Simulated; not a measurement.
# Se8Sb2Sc3Na, PBE: a self-consistent calculation at fixed positions

Program: an electronic-structure code (development build), plane waves with its own PAW datasets. The cell is a known structure type with other elements put in, at an estimated volume. It was generated, and needn't be a real material.

## Input

Lengths are in Å, energies in eV and positions fractional. Keys for the starting density, mixing and convergence are left out.

```yaml
crystal:
  lattice:
    - [8.060867, 0.0, 0.0]
    - [-4.030433, 6.980916, 0.0]
    - [0.0, 0.0, 6.496741]
  atoms:
    - { symbol: Se, position: [0.33333, 0.66667, 0.76685] }
    - { symbol: Se, position: [0.66667, 0.33333, 0.23315] }
    - { symbol: Se, position: [0.65026, 0.82513, 0.23565] }
    - { symbol: Se, position: [0.17487, 0.82513, 0.23565] }
    - { symbol: Se, position: [0.17487, 0.34974, 0.23565] }
    - { symbol: Se, position: [0.82513, 0.65026, 0.76435] }
    - { symbol: Se, position: [0.82513, 0.17487, 0.76435] }
    - { symbol: Se, position: [0.34974, 0.17487, 0.76435] }
    - { symbol: Sb, position: [0.33333, 0.66667, 0.39265] }
    - { symbol: Sb, position: [0.66667, 0.33333, 0.60735] }
    - { symbol: Sc, position: [0.5, 0.0, 0.0] }
    - { symbol: Sc, position: [0.0, 0.5, 0.0] }
    - { symbol: Sc, position: [0.5, 0.5, 0.0] }
    - { symbol: Na, position: [0.0, 0.0, 0.5] }
kpoints:
  mp_grid: { grid: [3, 3, 3], shift: [0.0, 0.0, 0.5] }
magnetization:
  spin_polarized: false
scf:
  occupations: { method: gaussian, width: 0.1562 }
  lower_state_search: "off"
hamiltonian:
  pseudopotentials: { kind: paw }
  xc: pbe
basis:
  ecutwfc: 420
```

## Result

- Free energy: -64626.7882 eV per cell, -4616.1992 eV per atom (its zero depends on the PAW datasets)
- Energy extrapolated to zero smearing: -64626.7771 eV per cell
- Valence electrons: 200
- k-points at the start of the run: 7
- Spin: not polarised

Electrons near each atom are the smooth valence density's integral over a sphere (radii in Å: Se 1.40, Sb 1.40, Sc 1.40, Na 1.40). The spheres may overlap, only waves up to 11 Å⁻¹ are summed, and the values aren't ionic charges.

| Atom | Electrons |
|---|---|
| Se 1 | 15.22 |
| Se 2 | 15.22 |
| Se 3 | 15.16 |
| Se 4 | 15.16 |
| Se 5 | 15.16 |
| Se 6 | 15.16 |
| Se 7 | 15.16 |
| Se 8 | 15.16 |
| Sb 9 | 13.41 |
| Sb 10 | 13.41 |
| Sc 11 | 9.52 |
| Sc 12 | 9.52 |
| Sc 13 | 9.52 |
| Na 14 | 8.24 |

Long-wave Fourier components of the smooth valence density, as its integral over the cell times exp(-iG·r), in electrons:

| h k l | d, Å | Re | Im |
|---|---|---|---|
| 0 1 0 | 6.981 | -19.8 | 0.00 |
| 1 0 0 | 6.981 | -19.8 | 0.00 |
| 1 -1 0 | 6.981 | -19.8 | 0.00 |
| 0 0 1 | 6.497 | 10.9 | 0.00 |
| 0 1 1 | 4.756 | 7.78 | 0.00 |
| 0 1 -1 | 4.756 | -23.2 | 0.00 |
| 1 0 1 | 4.756 | -23.2 | 0.00 |
| 1 0 -1 | 4.756 | 7.78 | 0.00 |
| 1 -1 1 | 4.756 | 7.78 | 0.00 |
| 1 -1 -1 | 4.756 | -23.2 | 0.00 |
| 2 -1 0 | 4.030 | 21.7 | 0.00 |
| 1 1 0 | 4.030 | 21.7 | 0.00 |
| 1 -2 0 | 4.030 | 21.7 | 0.00 |
| 0 2 0 | 3.490 | -29.2 | 0.00 |

This state isn't known to be the ground state.
